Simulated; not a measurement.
# Ag2InLa, a composed functional +U: a self-consistent calculation at fixed positions

Program: an electronic-structure code (development build), plane waves with its own PAW datasets. The cell is strained, with displaced atoms. It was generated, and needn't be a real material.

## Input

Lengths are in Å, energies in eV and positions fractional. Keys for the starting density, mixing and convergence are left out.

```yaml
crystal:
  lattice:
    - [-0.011393, 3.624831, 3.56079]
    - [3.479966, 0.02316, 3.526236]
    - [3.488869, 3.59918, 0.014258]
  atoms:
    - { symbol: Ag, position: [0.242644, 0.24401, 0.265884] }
    - { symbol: Ag, position: [0.775471, 0.732176, 0.762271] }
    - { symbol: In, position: [0.990389, 0.004809, 0.001178] }
    - { symbol: La, position: [0.510232, 0.516168, 0.511161] }
kpoints:
  mp_grid: { grid: [5, 5, 5], shift: [0.5, 0.0, 0.5] }
magnetization:
  spin_polarized: false
scf:
  occupations: { method: gaussian, width: 0.2613 }
  lower_state_search: "off"
hamiltonian:
  pseudopotentials: { kind: paw }
  xc: { exchange: { pbe: 0.52, slater: 0.48 }, correlation: lyp }
  hubbard:
    projectors: all-electron-ortho-atomic
    sites: [{ species: La, l: f, u_eff: 6.11 }]
basis:
  ecutwfc: 420
```

## Result

- Free energy: -26627.7029 eV per cell, -6656.9257 eV per atom (its zero depends on the PAW datasets)
- Energy extrapolated to zero smearing: -26627.6737 eV per cell
- Valence electrons: 62
- k-points at the start of the run: 63
- Spin: not polarised

Electrons near each atom are the smooth valence density's integral over a sphere (radii in Å: Ag 1.40, In 1.40, La 1.40). The spheres may overlap, only waves up to 11 Å⁻¹ are summed, and the values aren't ionic charges.

| Atom | Electrons |
|---|---|
| Ag 1 | 18.15 |
| Ag 2 | 18.15 |
| In 3 | 11.50 |
| La 4 | 8.26 |

Eigenvalues of the Hubbard occupation matrices (for one spin):

- La 4 4f: 0.01 0.01 0.01 0.01 0.01 0.01 0.01

Long-wave Fourier components of the smooth valence density, as the integral over the cell of the density times exp(-iG·r), in electrons:

| h k l | d, Å | Re | Im |
|---|---|---|---|
| 1 0 0 | 4.117 | 6.48 | 0.79 |
| 1 1 1 | 4.099 | 1.91 | 1.76 |
| 0 0 1 | 4.078 | 3.07 | 0.38 |
| 0 1 0 | 4.064 | 2.32 | 0.25 |
| 1 0 1 | 3.600 | -14.0 | 3.85 |
| 1 1 0 | 3.536 | -14.4 | -1.09 |
| 0 1 1 | 3.490 | -14.4 | -0.80 |
| 2 1 1 | 2.540 | 30.5 | -3.04 |
| 1 -1 0 | 2.507 | 30.2 | -2.16 |
| 0 1 -1 | 2.506 | 30.4 | 3.30 |
| 1 1 2 | 2.505 | 30.2 | -4.14 |
| 1 0 -1 | 2.491 | 30.2 | 1.11 |
| 1 2 1 | 2.477 | 30.1 | -0.81 |
| 2 0 1 | 2.171 | -0.10 | 1.69 |

This state isn't known to be the ground state.
